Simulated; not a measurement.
# V2Se4Hg, LDA with spin-orbit coupling: a self-consistent calculation at fixed positions

Program: an electronic-structure code (development build), plane waves with its own PAW datasets. The cell is a known structure type with other elements put in, at an estimated volume. It was generated, and needn't be a real material.

## Input

Lengths are in Å, energies in eV and positions fractional. Keys for the starting density, mixing and convergence are left out.

```yaml
crystal:
  lattice:
    - [0.0, 5.555723, 0.0]
    - [5.555723, 0.0, 0.0]
    - [2.777861, 2.777861, -5.23978]
  atoms:
    - { symbol: V, position: [0.75, 0.25, 0.5], spin: 2, spin_axis: [0.0, 1.0, 0.0] }
    - { symbol: Se, position: [0.375, 0.375, 0.75] }
    - { symbol: Se, position: [0.625, 0.125, 0.25] }
    - { symbol: Se, position: [0.875, 0.875, 0.75] }
    - { symbol: Se, position: [0.125, 0.625, 0.25] }
    - { symbol: V, position: [0.5, 0.5, 0.0], spin: 2, spin_axis: [0.0, 1.0, 0.0] }
    - { symbol: Hg, position: [0.0, 0.0, 0.0] }
kpoints:
  mp_grid: { grid: [4, 4, 4], shift: [0.0, 0.0, 0.5] }
magnetization:
  noncollinear: true
  spin_orbit: true
scf:
  occupations: { method: gaussian, width: 0.0273 }
hamiltonian:
  pseudopotentials: { kind: paw_fr }
  xc: lda
basis:
  ecutwfc: 420
```

## Result

- Free energy: -40816.6745 eV per cell, -5830.9535 eV per atom (its zero depends on the PAW datasets)
- Energy extrapolated to zero smearing: -40816.6734 eV per cell
- Valence electrons: 110
- k-points at the start of the run: 40
- Spin: spinor wavefunctions
- Total spin moment of the cell: about (0.0, 3.9, 0.0) μB

Electrons near each atom are the smooth valence density's integral over a sphere (radii in Å: V 1.40, Se 1.40, Hg 1.40). The spheres may overlap, only waves up to 11 Å⁻¹ are summed, and the values aren't ionic charges. The spin moments are the program's own, under a smooth weight round each atom that overlaps its neighbours', so an atom can show some of a neighbour's spin and they needn't add up to the total.

| Atom | Electrons | Spin moment (x, y, z), μB |
|---|---|---|
| V 1 | 12.36 | -0.01, 1.59, 0.00 |
| Se 2 | 15.34 | 0.00, 0.00, 0.00 |
| Se 3 | 15.34 | 0.00, 0.00, 0.00 |
| Se 4 | 15.34 | 0.00, 0.00, 0.00 |
| Se 5 | 15.34 | 0.00, 0.00, 0.00 |
| V 6 | 12.36 | 0.01, 1.64, 0.00 |
| Hg 7 | 19.10 | 0.00, 0.01, 0.00 |

Long-wave Fourier components of the smooth valence density, as its integral over the cell times exp(-iG·r), in electrons:

| h k l | d, Å | Re | Im |
|---|---|---|---|
| 0 0 1 | 5.240 | 16.8 | 0.00 |
| 0 1 0 | 4.909 | 5.70 | -10.7 |
| 0 1 1 | 4.909 | 5.70 | 10.7 |
| 1 0 0 | 4.909 | 5.70 | 10.7 |
| 1 0 1 | 4.909 | 5.70 | -10.7 |
| 1 1 1 | 3.929 | 14.8 | 0.00 |
| 1 -1 0 | 3.929 | 14.8 | 0.00 |
| 1 1 2 | 3.143 | 30.1 | -44.9 |
| 1 1 0 | 3.143 | 30.1 | 44.9 |
| 1 -1 1 | 3.143 | 30.1 | 44.9 |
| 1 -1 -1 | 3.143 | 30.1 | -44.9 |
| 0 1 2 | 2.957 | 4.02 | -8.18 |
| 0 1 -1 | 2.957 | 4.02 | 8.18 |
| 1 0 2 | 2.957 | 4.02 | 8.18 |

This state isn't known to be the ground state.
